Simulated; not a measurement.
# F3RbCa, a composed functional: a self-consistent calculation at fixed positions

Program: an electronic-structure code (development build), plane waves with its own PAW datasets. The cell is a known structure type with other elements put in, at an estimated volume, with no exact symmetry. It was generated, and needn't be a real material.

## Input

Lengths are in Å, energies in eV and positions fractional. Keys for the starting density, mixing and convergence are left out.

```yaml
crystal:
  lattice:
    - [4.58778029, 0.08308532, -0.01840847]
    - [0.08308532, 4.6025564, 0.01710801]
    - [-0.01840847, 0.01710801, 4.57048853]
  atoms:
    - { symbol: F, position: [0.980062, 0.500442, 0.502948] }
    - { symbol: F, position: [0.495406, 0.012306, 0.504189] }
    - { symbol: F, position: [0.499151, 0.494925, 0.0108] }
    - { symbol: Rb, position: [0.996241, 0.989399, 0.990394] }
    - { symbol: Ca, position: [0.507029, 0.504254, 0.507179] }
kpoints:
  mp_grid: { grid: [4, 4, 4], shift: [0.5, 0.5, 0.5] }
magnetization:
  spin_polarized: false
scf:
  occupations: { method: fermi_dirac, width: 0.0145 }
  lower_state_search: "off"
hamiltonian:
  pseudopotentials: { kind: paw }
  xc: { exchange: { rpbe: 0.4, b88: 0.6 }, correlation: pbesol }
basis:
  ecutwfc: 420
```

## Result

- Free energy: -7553.2405 eV per cell, -1510.6481 eV per atom (its zero depends on the PAW datasets)
- Energy extrapolated to zero smearing: -7553.2405 eV per cell
- Valence electrons: 40
- k-points at the start of the run: 32
- Spin: not polarised

Electrons near each atom are the smooth valence density's integral over a sphere (radii in Å: F 0.96, Rb 1.40, Ca 1.40). The spheres may overlap, only waves up to 11 Å⁻¹ are summed, and the values aren't ionic charges.

| Atom | Electrons |
|---|---|
| F 1 | 6.71 |
| F 2 | 6.71 |
| F 3 | 6.71 |
| Rb 4 | 7.45 |
| Ca 5 | 8.58 |

Long-wave Fourier components of the smooth valence density, as the integral over the cell of the density times exp(-iG·r), in electrons:

| h k l | d, Å | Re | Im |
|---|---|---|---|
| 0 1 0 | 4.600 | -7.72 | -0.09 |
| 1 0 0 | 4.585 | -7.73 | 1.07 |
| 0 0 1 | 4.570 | -7.70 | 0.55 |
| 1 1 0 | 3.308 | 4.93 | -0.23 |
| 0 1 1 | 3.255 | 4.79 | 0.84 |
| 1 0 -1 | 3.250 | 4.87 | -1.11 |
| 0 1 -1 | 3.230 | 4.80 | -0.05 |
| 1 0 1 | 3.224 | 4.76 | -0.40 |
| 1 -1 0 | 3.190 | 4.76 | -1.80 |
| 1 1 -1 | 2.680 | 14.0 | 1.40 |
| 1 1 1 | 2.679 | 14.0 | 1.12 |
| 1 -1 -1 | 2.630 | 13.7 | 1.14 |
| 1 -1 1 | 2.603 | 13.6 | 0.85 |
| 0 2 0 | 2.300 | 20.8 | -0.34 |

This state isn't known to be the ground state.
